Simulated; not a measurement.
# Na2Bi4, r2SCAN: a self-consistent calculation at fixed positions

Program: an electronic-structure code (development build), plane waves with its own PAW datasets. The cell is a known structure type with other elements put in, at an estimated volume. It was generated, and needn't be a real material.

## Input

Lengths are in Å, energies in eV and positions fractional. Keys for the starting density, mixing and convergence are left out.

```yaml
crystal:
  lattice:
    - [0.0, 4.475104, 4.475104]
    - [4.475104, 0.0, 4.475104]
    - [4.475104, 4.475104, 0.0]
  atoms:
    - { symbol: Na, position: [0.0, 0.0, 0.0] }
    - { symbol: Na, position: [0.25, 0.25, 0.25] }
    - { symbol: Bi, position: [0.625, 0.625, 0.625] }
    - { symbol: Bi, position: [0.125, 0.625, 0.625] }
    - { symbol: Bi, position: [0.625, 0.625, 0.125] }
    - { symbol: Bi, position: [0.625, 0.125, 0.625] }
kpoints:
  mp_grid: { grid: [4, 4, 4], shift: [0.0, 0.0, 0.0] }
magnetization:
  spin_polarized: false
scf:
  occupations: { method: fermi_dirac }
  lower_state_search: "off"
hamiltonian:
  pseudopotentials: { kind: paw }
  xc: r2scan
basis:
  ecutwfc: 500
```

## Result

- Free energy: -52621.9489 eV per cell, -8770.3248 eV per atom (its zero depends on the PAW datasets)
- Energy extrapolated to zero smearing: -52621.8668 eV per cell
- Valence electrons: 78
- k-points at the start of the run: 8
- Spin: not polarised

Electrons near each atom are the smooth valence density's integral over a sphere (radii in Å: Na 1.40, Bi 1.40). The spheres may overlap, only waves up to 11 Å⁻¹ are summed, and the values aren't ionic charges.

| Atom | Electrons |
|---|---|
| Na 1 | 8.15 |
| Na 2 | 8.15 |
| Bi 3 | 12.91 |
| Bi 4 | 12.91 |
| Bi 5 | 12.91 |
| Bi 6 | 12.91 |

Long-wave Fourier components of the smooth valence density, as its integral over the cell times exp(-iG·r), in electrons:

| h k l | d, Å | Re | Im |
|---|---|---|---|
| 0 0 1 | 5.167 | -8.90 | 8.90 |
| 0 1 0 | 5.167 | -8.90 | 8.90 |
| 1 0 0 | 5.167 | -8.90 | 8.90 |
| 1 1 1 | 5.167 | -8.90 | -8.90 |
| 0 1 -1 | 3.164 | 13.4 | 0.00 |
| 1 0 -1 | 3.164 | 13.4 | 0.00 |
| 1 1 2 | 3.164 | 13.4 | 0.00 |
| 1 -1 0 | 3.164 | 13.4 | 0.00 |
| 1 2 1 | 3.164 | 13.4 | 0.00 |
| 2 1 1 | 3.164 | 13.4 | 0.00 |
| 0 1 2 | 2.699 | 16.2 | 16.2 |
| 0 2 1 | 2.699 | 16.2 | 16.2 |
| 1 0 2 | 2.699 | 16.2 | 16.2 |
| 1 1 -1 | 2.699 | 16.2 | -16.2 |

This state isn't known to be the ground state.
